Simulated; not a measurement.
# Au4Ba2P8As, a composed functional: a self-consistent calculation at fixed positions

Program: an electronic-structure code (development build), plane waves with its own PAW datasets. The cell is a crystal's, with a point defect. It was generated, and needn't be a real material.

## Input

Lengths are in Å, energies in eV and positions fractional. Keys for the starting density, mixing and convergence are left out.

```yaml
crystal:
  lattice:
    - [-3.53911, 4.668782, 0.045948]
    - [3.564826, 0.132095, 11.133674]
    - [3.45327, 4.605692, 0.086903]
  atoms:
    - { symbol: Au, position: [0.265305, 0.568341, 0.003887] }
    - { symbol: Au, position: [0.956422, 0.924977, 0.287613] }
    - { symbol: Au, position: [0.717768, 0.412733, 0.046724] }
    - { symbol: Au, position: [0.012408, 0.084181, 0.73099] }
    - { symbol: Ba, position: [0.111709, 0.247299, 0.126906] }
    - { symbol: Ba, position: [0.85475, 0.735298, 0.910952] }
    - { symbol: P, position: [0.134401, 0.585584, 0.424416] }
    - { symbol: P, position: [0.458742, 0.589246, 0.533165] }
    - { symbol: P, position: [0.530327, 0.900237, 0.468361] }
    - { symbol: P, position: [0.436585, 0.904142, 0.108467] }
    - { symbol: P, position: [0.898039, 0.405806, 0.61768] }
    - { symbol: P, position: [0.51452, 0.400811, 0.483841] }
    - { symbol: P, position: [0.474376, 0.090927, 0.508263] }
    - { symbol: P, position: [0.618456, 0.084122, 0.937463] }
    - { symbol: As, position: [0.622162, 0.239785, 0.637425] }
kpoints:
  mp_grid: { grid: [4, 2, 4], shift: [0.5, 0.5, 0.0] }
magnetization:
  spin_polarized: false
scf:
  occupations: { method: fermi_dirac }
  lower_state_search: "off"
hamiltonian:
  pseudopotentials: { kind: paw }
  xc: { exchange: r2scan, correlation: pbe }
basis:
  ecutwfc: 500
```

## Result

- Free energy: -75513.1508 eV per cell, -5034.2101 eV per atom (its zero depends on the PAW datasets)
- Energy extrapolated to zero smearing: -75513.0754 eV per cell
- Valence electrons: 151
- k-points at the start of the run: 16
- Spin: not polarised

Electrons near each atom are the smooth valence density's integral over a sphere (radii in Å: Au 1.40, Ba 1.40, P 1.39, As 1.40). The spheres may overlap, only waves up to 11 Å⁻¹ are summed, and the values aren't ionic charges.

| Atom | Electrons |
|---|---|
| Au 1 | 17.87 |
| Au 2 | 17.82 |
| Au 3 | 17.90 |
| Au 4 | 17.91 |
| Ba 5 | 7.31 |
| Ba 6 | 7.28 |
| P 7 | 4.84 |
| P 8 | 4.61 |
| P 9 | 4.57 |
| P 10 | 4.67 |
| P 11 | 4.81 |
| P 12 | 4.77 |
| P 13 | 4.64 |
| P 14 | 5.03 |
| As 15 | 14.83 |

Long-wave Fourier components of the smooth valence density, as its integral over the cell times exp(-iG·r), in electrons:

| h k l | d, Å | Re | Im |
|---|---|---|---|
| 0 1 0 | 11.109 | 0.07 | -17.3 |
| 0 2 0 | 5.554 | 21.0 | -1.33 |
| 1 0 0 | 5.470 | 11.8 | 12.9 |
| 1 -1 0 | 5.449 | 5.15 | -1.29 |
| 0 1 1 | 5.403 | -5.04 | 9.48 |
| 0 0 1 | 5.335 | 13.7 | 3.56 |
| 1 0 1 | 4.635 | 0.28 | -8.22 |
| 1 1 0 | 4.500 | 36.7 | 12.7 |
| 0 2 1 | 4.492 | 39.7 | -11.6 |
| 1 -2 0 | 4.466 | 39.7 | -7.36 |
| 0 1 -1 | 4.376 | -40.5 | 4.20 |
| 1 1 1 | 4.323 | 5.40 | -0.49 |
| 1 -1 1 | 4.234 | -4.71 | -0.41 |
| 0 3 0 | 3.703 | -2.17 | 10.5 |

This state isn't known to be the ground state.
